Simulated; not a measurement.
# YbOs2Si2, PBE +U: a self-consistent calculation at fixed positions

Program: an electronic-structure code (development build), plane waves with its own PAW datasets. The cell is strained, with displaced atoms. It was generated, and needn't be a real material.

## Input

Lengths are in Å, energies in eV and positions fractional. Keys for the starting density, mixing and convergence are left out.

```yaml
crystal:
  lattice:
    - [0.121554, 4.152303, -0.099507]
    - [3.904993, 0.121554, 0.008422]
    - [2.003433, 2.253186, -4.668125]
  atoms:
    - { symbol: Yb, position: [0.985371, 0.000642, 0.987335] }
    - { symbol: Os, position: [0.751941, 0.239635, 0.521238] }
    - { symbol: Os, position: [0.24297, 0.753239, 0.53081] }
    - { symbol: Si, position: [0.351803, 0.380072, 0.264106] }
    - { symbol: Si, position: [0.643161, 0.618175, 0.742449] }
kpoints:
  mp_grid: { grid: [5, 5, 4], shift: [0.0, 0.0, 0.0] }
magnetization:
  spin_polarized: false
scf:
  occupations: { method: tetrahedron }
hamiltonian:
  pseudopotentials: { kind: paw }
  xc: pbe
  hubbard: { projectors: atomic, sites: [{ species: Yb, l: f, u_eff: 7.32 }] }
basis:
  ecutwfc: 420
```

## Result

- Free energy: -37836.1706 eV per cell, -7567.2341 eV per atom (its zero depends on the PAW datasets)
- Valence electrons: 64
- k-points at the start of the run: 51
- Spin: not polarised

Electrons near each atom are the smooth valence density's integral over a sphere (radii in Å: Yb 1.40, Os 1.40, Si 1.40). The spheres may overlap, only waves up to 11 Å⁻¹ are summed, and the values aren't ionic charges.

| Atom | Electrons |
|---|---|
| Yb 1 | 22.36 |
| Os 2 | 15.55 |
| Os 3 | 15.49 |
| Si 4 | 4.40 |
| Si 5 | 4.90 |

Eigenvalues of the Hubbard occupation matrices (for one spin):

- Yb 1 4f: 0.98 0.98 0.99 0.99 0.99 1.00 1.00

Long-wave Fourier components of the smooth valence density, as its integral over the cell times exp(-iG·r), in electrons:

| h k l | d, Å | Re | Im |
|---|---|---|---|
| 0 0 1 | 4.618 | -5.03 | 5.72 |
| 1 0 1 | 3.852 | 15.7 | 3.22 |
| 1 0 0 | 3.712 | 16.9 | 1.70 |
| 0 1 0 | 3.601 | 16.7 | -0.06 |
| 0 1 1 | 3.584 | 14.5 | 1.62 |
| 1 1 1 | 2.929 | 0.50 | 5.00 |
| 1 -1 0 | 2.757 | 0.75 | 1.63 |
| 1 0 2 | 2.532 | 14.8 | 3.76 |
| 1 1 2 | 2.508 | 28.3 | -0.63 |
| 1 1 0 | 2.441 | 28.3 | 1.78 |
| 0 1 -1 | 2.424 | 14.8 | -1.18 |
| 1 0 -1 | 2.415 | 14.3 | 0.08 |
| 0 1 2 | 2.409 | 16.2 | 1.72 |
| 1 -1 1 | 2.408 | 27.7 | 0.13 |

This state isn't known to be the ground state.
